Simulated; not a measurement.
# B4Ru2, a composed functional: a self-consistent calculation at fixed positions

Program: an electronic-structure code (development build), plane waves with its own PAW datasets. The cell is strained, with displaced atoms. It was generated, and needn't be a real material.

## Input

Lengths are in Å, energies in eV and positions fractional. Keys for the starting density, mixing and convergence are left out.

```yaml
crystal:
  lattice:
    - [4.68181, -0.002759, 0.039734]
    - [-0.001702, 2.961867, 0.053526]
    - [0.034601, 0.075571, 4.118166]
  atoms:
    - { symbol: B, position: [0.04513, 0.245747, 0.637582] }
    - { symbol: B, position: [0.434918, 0.257004, 0.638721] }
    - { symbol: B, position: [0.545041, 0.766665, 0.344113] }
    - { symbol: B, position: [0.940016, 0.751862, 0.367559] }
    - { symbol: Ru, position: [0.258715, 0.217059, 0.162904] }
    - { symbol: Ru, position: [0.756325, 0.738552, 0.839807] }
kpoints:
  mp_grid: { grid: [3, 4, 3], shift: [0, 0, 0] }
magnetization:
  spin_polarized: false
scf:
  occupations: { method: methfessel_paxton, width: 0.184 }
hamiltonian:
  pseudopotentials: { kind: paw }
  xc: { preset: r2scan0, exx: 0.108 }
basis:
  ecutwfc: 500
```

## Result

The hybrid ran on the mesh above. Its free energy and density were then corrected to a 4×6×5 mesh, by adding the change that an r2SCAN run showed between the two meshes.

- Free energy: -12407.6398 eV per cell, -2067.9400 eV per atom (its zero depends on the PAW datasets)
- Valence electrons: 44
- k-points at the start of the run: 19
- Spin: not polarised

Electrons near each atom are the smooth valence density's integral over a sphere (radii in Å: B 1.15, Ru 1.40). The spheres may overlap, only waves up to 11 Å⁻¹ are summed, and the values aren't ionic charges.

| Atom | Electrons |
|---|---|
| B 1 | 3.23 |
| B 2 | 3.10 |
| B 3 | 3.20 |
| B 4 | 3.17 |
| Ru 5 | 15.71 |
| Ru 6 | 15.64 |

Long-wave Fourier components of the smooth valence density, as its integral over the cell times exp(-iG·r), in electrons:

| h k l | d, Å | Re | Im |
|---|---|---|---|
| 1 0 0 | 4.681 | -0.16 | -0.05 |
| 0 0 1 | 4.116 | 7.76 | -0.19 |
| 1 0 1 | 3.117 | -15.8 | 1.24 |
| 1 0 -1 | 3.065 | 15.0 | -0.82 |
| 0 1 0 | 2.960 | 1.44 | 0.16 |
| 1 -1 0 | 2.504 | 16.8 | -2.84 |
| 1 1 0 | 2.500 | -17.0 | -1.50 |
| 0 1 1 | 2.446 | -9.73 | -1.72 |
| 0 1 -1 | 2.363 | 10.3 | 2.12 |
| 2 0 0 | 2.341 | -12.0 | 1.69 |
| 1 1 1 | 2.176 | -6.95 | -0.59 |
| 1 -1 -1 | 2.160 | 6.86 | -1.41 |
| 1 -1 1 | 2.119 | 5.14 | -0.98 |
| 1 1 -1 | 2.100 | -5.23 | -0.69 |

This state isn't known to be the ground state.
